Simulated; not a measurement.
# Ca3CeBi2, PBE: a self-consistent calculation at fixed positions

Program: an electronic-structure code (development build), plane waves with its own PAW datasets. The cell is a known structure type with other elements put in, then strained and with its atoms displaced. It was generated, and needn't be a real material.

## Input

Lengths are in Å, energies in eV and positions fractional. Keys for the starting density, mixing and convergence are left out.

```yaml
crystal:
  lattice:
    - [2.564347, 4.419525, 0.003049]
    - [-2.597383, 4.438599, -0.004785]
    - [0.01252, -0.001602, 8.192317]
  atoms:
    - { symbol: Ca, position: [0.326333, 0.319559, 0.652379] }
    - { symbol: Ca, position: [0.67265, 0.671094, 0.346128] }
    - { symbol: Ca, position: [0.99148, 0.012944, 0.501063] }
    - { symbol: Ce, position: [0.004743, 0.998832, 0.004283] }
    - { symbol: Bi, position: [0.345683, 0.327946, 0.249229] }
    - { symbol: Bi, position: [0.655916, 0.671363, 0.749473] }
kpoints:
  mp_grid: { grid: [4, 4, 3], shift: [0.0, 0.0, 0.0] }
magnetization:
  spin_polarized: true
scf:
  occupations: { method: fermi_dirac, width: 0.0773 }
hamiltonian:
  pseudopotentials: { kind: paw }
  xc: pbe
basis:
  ecutwfc: 420
```

## Result

- Free energy: -36821.5519 eV per cell, -6136.9253 eV per atom (its zero depends on the PAW datasets)
- Energy extrapolated to zero smearing: -36821.4242 eV per cell
- Valence electrons: 72
- k-points at the start of the run: 26
- Spin: collinear
- Total spin moment of the cell: about 2.4 μB

Electrons near each atom are the smooth valence density's integral over a sphere (radii in Å: Ca 1.40, Ce 1.40, Bi 1.40). The spheres may overlap, only waves up to 11 Å⁻¹ are summed, and the values aren't ionic charges. The spin moments are the program's own, from other spheres that don't overlap.

| Atom | Electrons | Spin moment, μB |
|---|---|---|
| Ca 1 | 8.59 | 0.09 |
| Ca 2 | 8.59 | 0.09 |
| Ca 3 | 8.54 | 0.12 |
| Ce 4 | 9.27 | 1.41 |
| Bi 5 | 13.00 | -0.02 |
| Bi 6 | 12.99 | -0.02 |

Long-wave Fourier components of the smooth valence density, as its integral over the cell times exp(-iG·r), in electrons:

| h k l | d, Å | Re | Im |
|---|---|---|---|
| 0 0 1 | 8.192 | -8.96 | -0.27 |
| 0 1 0 | 4.474 | -2.27 | -0.76 |
| 1 0 0 | 4.445 | -4.45 | 0.21 |
| 1 1 0 | 4.429 | -4.04 | -0.62 |
| 0 0 2 | 4.096 | -11.9 | -0.68 |
| 0 1 -1 | 3.931 | 11.2 | 0.54 |
| 0 1 1 | 3.922 | -4.57 | 0.81 |
| 1 0 1 | 3.911 | -3.46 | -0.57 |
| 1 0 -1 | 3.903 | 10.2 | -0.57 |
| 1 1 -1 | 3.897 | -4.53 | 0.68 |
| 1 1 1 | 3.895 | 13.1 | -0.24 |
| 0 1 -2 | 3.026 | 28.9 | 0.08 |
| 0 1 2 | 3.017 | 9.99 | -0.97 |
| 1 0 2 | 3.016 | 11.5 | -0.23 |

This state isn't known to be the ground state. An open f shell has many self-consistent states, and a run often ends in a higher one.
